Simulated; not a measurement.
# AuSc2, PBEsol: a self-consistent calculation at fixed positions

Program: an electronic-structure code (development build), plane waves with its own PAW datasets. The cell is a known structure type with other elements put in, at an estimated volume. It was generated, and needn't be a real material.

## Input

Lengths are in Å, energies in eV and positions fractional. Keys for the starting density, mixing and convergence are left out.

```yaml
crystal:
  lattice:
    - [0.0, 3.134265, 3.134265]
    - [3.134265, 0.0, 3.134265]
    - [3.134265, 3.134265, 0.0]
  atoms:
    - { symbol: Au, position: [0.0, 0.0, 0.0] }
    - { symbol: Sc, position: [0.25, 0.25, 0.25] }
    - { symbol: Sc, position: [0.75, 0.75, 0.75] }
kpoints:
  mp_grid: { grid: [5, 5, 5], shift: [0.0, 0.0, 0.0] }
magnetization:
  spin_polarized: false
scf:
  occupations: { method: fermi_dirac, width: 0.0585 }
  lower_state_search: "off"
hamiltonian:
  pseudopotentials: { kind: paw }
  xc: pbesol
basis:
  ecutwfc: 420
```

## Result

- Free energy: -17230.8848 eV per cell, -5743.6283 eV per atom (its zero depends on the PAW datasets)
- Energy extrapolated to zero smearing: -17230.8613 eV per cell
- Valence electrons: 41
- k-points at the start of the run: 10
- Spin: not polarised

Electrons near each atom are the smooth valence density's integral over a sphere (radii in Å: Au 1.40, Sc 1.40). The spheres may overlap, only waves up to 11 Å⁻¹ are summed, and the values aren't ionic charges.

| Atom | Electrons |
|---|---|
| Au 1 | 18.23 |
| Sc 2 | 9.71 |
| Sc 3 | 9.71 |

Long-wave Fourier components of the smooth valence density, as its integral over the cell times exp(-iG·r), in electrons:

| h k l | d, Å | Re | Im |
|---|---|---|---|
| 0 0 1 | 3.619 | 13.5 | 0.00 |
| 0 1 0 | 3.619 | 13.5 | 0.00 |
| 1 0 0 | 3.619 | 13.5 | 0.00 |
| 1 1 1 | 3.619 | 13.5 | 0.00 |
| 0 1 1 | 3.134 | -0.92 | 0.00 |
| 1 0 1 | 3.134 | -0.92 | 0.00 |
| 1 1 0 | 3.134 | -0.92 | 0.00 |
| 0 1 -1 | 2.216 | 17.5 | 0.00 |
| 1 0 -1 | 2.216 | 17.5 | 0.00 |
| 1 1 2 | 2.216 | 17.5 | 0.00 |
| 1 2 1 | 2.216 | 17.5 | 0.00 |
| 1 -1 0 | 2.216 | 17.5 | 0.00 |
| 2 1 1 | 2.216 | 17.5 | 0.00 |
| 0 1 2 | 1.890 | 6.17 | 0.00 |

This state isn't known to be the ground state.
